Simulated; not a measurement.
# O8W2Ir2, a composed functional: a self-consistent calculation at fixed positions

Program: an electronic-structure code (development build), plane waves with its own PAW datasets. The cell is a slab in vacuum. It was generated, and needn't be a real material.

## Input

Lengths are in Å, energies in eV and positions fractional. Keys for the starting density, mixing and convergence are left out.

```yaml
crystal:
  lattice:
    - [5.070893, 0.0, 0.0]
    - [0.084698, 4.7988, 0.0]
    - [0.0, 0.0, 21.50189169]
  atoms:
    - { symbol: O, position: [0.386492, 0.290681, 0.59527279] }
    - { symbol: O, position: [0.057185, 0.777485, 0.60468595] }
    - { symbol: O, position: [0.625501, 0.751015, 0.39681919] }
    - { symbol: O, position: [0.923254, 0.242135, 0.39531406] }
    - { symbol: W, position: [0.218174, 0.012311, 0.55157924], spin: 1.0 }
    - { symbol: W, position: [0.71617, 0.041084, 0.44907735], spin: 1.0 }
    - { symbol: O, position: [0.909982, 0.212503, 0.52252726] }
    - { symbol: O, position: [0.548732, 0.786819, 0.5234855] }
    - { symbol: O, position: [0.0727, 0.79261, 0.46459409] }
    - { symbol: O, position: [0.394641, 0.213651, 0.46583362] }
    - { symbol: Ir, position: [0.253227, 0.431089, 0.40586723], spin: 1.0 }
    - { symbol: Ir, position: [0.711173, 0.523541, 0.59624826], spin: 1.0 }
kpoints:
  mp_grid: { grid: [4, 4, 1], shift: [0.5, 0.0, 0.0] }
magnetization:
  spin_polarized: true
scf:
  occupations: { method: gaussian, width: 0.1138 }
hamiltonian:
  pseudopotentials: { kind: paw }
  xc: { exchange: slater, correlation: vwn5 }
efield:
  axis: 3
  dipole_correction: true
  amplitude: -0.016
basis:
  ecutwfc: 420
```

## Result

- Free energy: -48021.1294 eV per cell, -4001.7608 eV per atom (its zero depends on the PAW datasets)
- Energy extrapolated to zero smearing: -48021.1131 eV per cell
- Valence electrons: 110
- k-points at the start of the run: 8
- Spin: collinear
- Total spin moment of the cell: about 0.1 μB

Electrons near each atom are the smooth valence density's integral over a sphere (radii in Å: O 0.95, W 1.40, Ir 1.40). The spheres may overlap, only waves up to 11 Å⁻¹ are summed, and the values aren't ionic charges. The spin moments are the program's own, from other spheres that don't overlap.

| Atom | Electrons | Spin moment, μB |
|---|---|---|
| O 1 | 5.67 | 0.02 |
| O 2 | 5.66 | 0.02 |
| O 3 | 5.57 | -0.02 |
| O 4 | 5.71 | -0.04 |
| W 5 | 13.13 | -0.01 |
| W 6 | 13.31 | 0.00 |
| O 7 | 5.69 | 0.04 |
| O 8 | 5.59 | 0.01 |
| O 9 | 5.52 | -0.09 |
| O 10 | 5.90 | -0.02 |
| Ir 11 | 16.07 | -0.26 |
| Ir 12 | 15.63 | 0.42 |

Long-wave Fourier components of the smooth valence density, as its integral over the cell times exp(-iG·r), in electrons:

| h k l | d, Å | Re | Im |
|---|---|---|---|
| 0 0 1 | 21.502 | -96.4 | -0.88 |
| 0 0 2 | 10.751 | 61.4 | 1.57 |
| 0 0 3 | 7.167 | -18.6 | -1.95 |
| 0 0 4 | 5.375 | -16.4 | 2.03 |
| 1 0 0 | 5.070 | -1.78 | -0.62 |
| 1 0 1 | 4.935 | -1.65 | 0.43 |
| 1 0 -1 | 4.935 | 4.97 | 1.27 |
| 0 1 0 | 4.799 | -0.23 | -6.82 |
| 0 1 1 | 4.684 | -8.10 | 4.91 |
| 0 1 -1 | 4.684 | 2.21 | 7.44 |
| 1 0 2 | 4.586 | 3.42 | -0.70 |
| 1 0 -2 | 4.586 | -6.03 | -1.94 |
| 0 1 2 | 4.382 | 18.9 | -2.42 |
| 0 1 -2 | 4.382 | 2.69 | -6.39 |

This state isn't known to be the ground state.
